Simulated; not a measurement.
# Cs2H4Y, PBEsol: a self-consistent calculation at fixed positions

Program: an electronic-structure code (development build), plane waves with its own PAW datasets. The cell is a known structure type with other elements put in, at an estimated volume. It was generated, and needn't be a real material.

## Input

Lengths are in Å, energies in eV and positions fractional. Keys for the starting density, mixing and convergence are left out.

```yaml
crystal:
  lattice:
    - [0.0, 4.436126, 0.0]
    - [4.436126, 0.0, 0.0]
    - [2.218063, 2.218063, -7.572319]
  atoms:
    - { symbol: Cs, position: [0.358, 0.358, 0.284] }
    - { symbol: Cs, position: [0.642, 0.642, 0.716] }
    - { symbol: H, position: [0.5, 0.0, 0.0] }
    - { symbol: H, position: [0.0, 0.5, 0.0] }
    - { symbol: "Y", position: [0.0, 0.0, 0.0] }
    - { symbol: H, position: [0.137, 0.137, 0.726] }
    - { symbol: H, position: [0.863, 0.863, 0.274] }
kpoints:
  mp_grid: { grid: [4, 4, 3], shift: [0.5, 0.5, 0.0] }
magnetization:
  spin_polarized: false
scf:
  occupations: { method: fermi_dirac }
  lower_state_search: "off"
hamiltonian:
  pseudopotentials: { kind: paw }
  xc: pbesol
basis:
  ecutwfc: 420
```

## Result

- Free energy: -15030.9066 eV per cell, -2147.2724 eV per atom (its zero depends on the PAW datasets)
- Energy extrapolated to zero smearing: -15030.8539 eV per cell
- Valence electrons: 33
- k-points at the start of the run: 16
- Spin: not polarised

Electrons near each atom are the smooth valence density's integral over a sphere (radii in Å: Cs 1.40, H 0.66, Y 1.40). The spheres may overlap, only waves up to 11 Å⁻¹ are summed, and the values aren't ionic charges.

| Atom | Electrons |
|---|---|
| Cs 1 | 6.70 |
| Cs 2 | 6.70 |
| H 3 | 0.65 |
| H 4 | 0.65 |
| Y 5 | 8.92 |
| H 6 | 0.64 |
| H 7 | 0.64 |

Long-wave Fourier components of the smooth valence density, as its integral over the cell times exp(-iG·r), in electrons:

| h k l | d, Å | Re | Im |
|---|---|---|---|
| 0 0 1 | 7.572 | 8.10 | 0.00 |
| 0 1 0 | 4.257 | 2.19 | 0.00 |
| 0 1 1 | 4.257 | 2.19 | 0.00 |
| 1 0 0 | 4.257 | 2.19 | 0.00 |
| 1 0 1 | 4.257 | 2.19 | 0.00 |
| 0 0 2 | 3.786 | -1.49 | 0.00 |
| 0 1 -1 | 3.332 | 10.8 | 0.00 |
| 1 0 -1 | 3.332 | 10.8 | 0.00 |
| 0 1 2 | 3.332 | 10.8 | 0.00 |
| 1 0 2 | 3.332 | 10.8 | 0.00 |
| 1 1 1 | 3.137 | 12.1 | 0.00 |
| 1 -1 0 | 3.137 | 12.1 | 0.00 |
| 1 1 0 | 2.898 | 2.06 | 0.00 |
| 1 1 2 | 2.898 | 2.06 | 0.00 |

This state isn't known to be the ground state.
